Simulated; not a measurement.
# Be4Li4P3, a composed functional: a self-consistent calculation at fixed positions

Program: an electronic-structure code (development build), plane waves with its own PAW datasets. The cell is a crystal's, with a point defect. It was generated, and needn't be a real material.

## Input

Lengths are in Å, energies in eV and positions fractional. Keys for the starting density, mixing and convergence are left out.

```yaml
crystal:
  lattice:
    - [7.209244, 0.006268, -0.01353]
    - [0.003134, 3.56332, 0.001648]
    - [-0.011282, 0.002748, 6.022655]
  atoms:
    - { symbol: Be, position: [0.009156, 0.969904, 0.99682] }
    - { symbol: Be, position: [0.500986, 0.006459, 0.012934] }
    - { symbol: Be, position: [0.250229, 0.479817, 0.992492] }
    - { symbol: Be, position: [0.769986, 0.486261, 0.001591] }
    - { symbol: Li, position: [0.249528, 0.025816, 0.649816] }
    - { symbol: Li, position: [0.749917, 0.027769, 0.664697] }
    - { symbol: Li, position: [0.995154, 0.461497, 0.342023] }
    - { symbol: Li, position: [0.505463, 0.494201, 0.346514] }
    - { symbol: P, position: [0.745234, 0.990967, 0.21513] }
    - { symbol: P, position: [0.011379, 0.51526, 0.769327] }
    - { symbol: P, position: [0.511714, 0.515426, 0.795183] }
kpoints:
  mp_grid: { grid: [3, 5, 3], shift: [0.0, 0.0, 0.0] }
magnetization:
  spin_polarized: false
scf:
  occupations: { method: fermi_dirac }
  lower_state_search: "off"
hamiltonian:
  pseudopotentials: { kind: paw }
  xc: { exchange: { rpbe: 0.25, pbe: 0.75 }, correlation: vwn5 }
basis:
  ecutwfc: 420
```

## Result

- Free energy: -3534.4570 eV per cell, -321.3143 eV per atom (its zero depends on the PAW datasets)
- Energy extrapolated to zero smearing: -3534.4303 eV per cell
- Valence electrons: 35
- k-points at the start of the run: 23
- Spin: not polarised

Electrons near each atom are the smooth valence density's integral over a sphere (radii in Å: Be 1.31, Li 1.40, P 1.39). The spheres may overlap, only waves up to 11 Å⁻¹ are summed, and the values aren't ionic charges.

| Atom | Electrons |
|---|---|
| Be 1 | 1.99 |
| Be 2 | 2.10 |
| Be 3 | 1.92 |
| Be 4 | 2.27 |
| Li 5 | 2.66 |
| Li 6 | 2.78 |
| Li 7 | 2.71 |
| Li 8 | 2.67 |
| P 9 | 4.85 |
| P 10 | 4.83 |
| P 11 | 4.81 |

Long-wave Fourier components of the smooth valence density, as its integral over the cell times exp(-iG·r), in electrons:

| h k l | d, Å | Re | Im |
|---|---|---|---|
| 1 0 0 | 7.209 | 0.07 | 4.29 |
| 0 0 1 | 6.023 | 2.85 | 3.80 |
| 1 0 -1 | 4.630 | -3.65 | 0.40 |
| 1 0 1 | 4.614 | 2.89 | 0.93 |
| 2 0 0 | 3.605 | 2.43 | -0.86 |
| 0 1 0 | 3.563 | -2.67 | -0.68 |
| 1 1 0 | 3.197 | -0.22 | 1.82 |
| 1 -1 0 | 3.192 | -0.02 | 2.27 |
| 2 0 -1 | 3.098 | -0.22 | 0.20 |
| 2 0 1 | 3.088 | 0.69 | -0.38 |
| 0 1 1 | 3.068 | -0.44 | 1.02 |
| 0 1 -1 | 3.066 | -0.10 | 0.34 |
| 0 0 2 | 3.011 | -5.90 | 0.60 |
| 1 1 -1 | 2.825 | -1.07 | 0.57 |

This state isn't known to be the ground state.
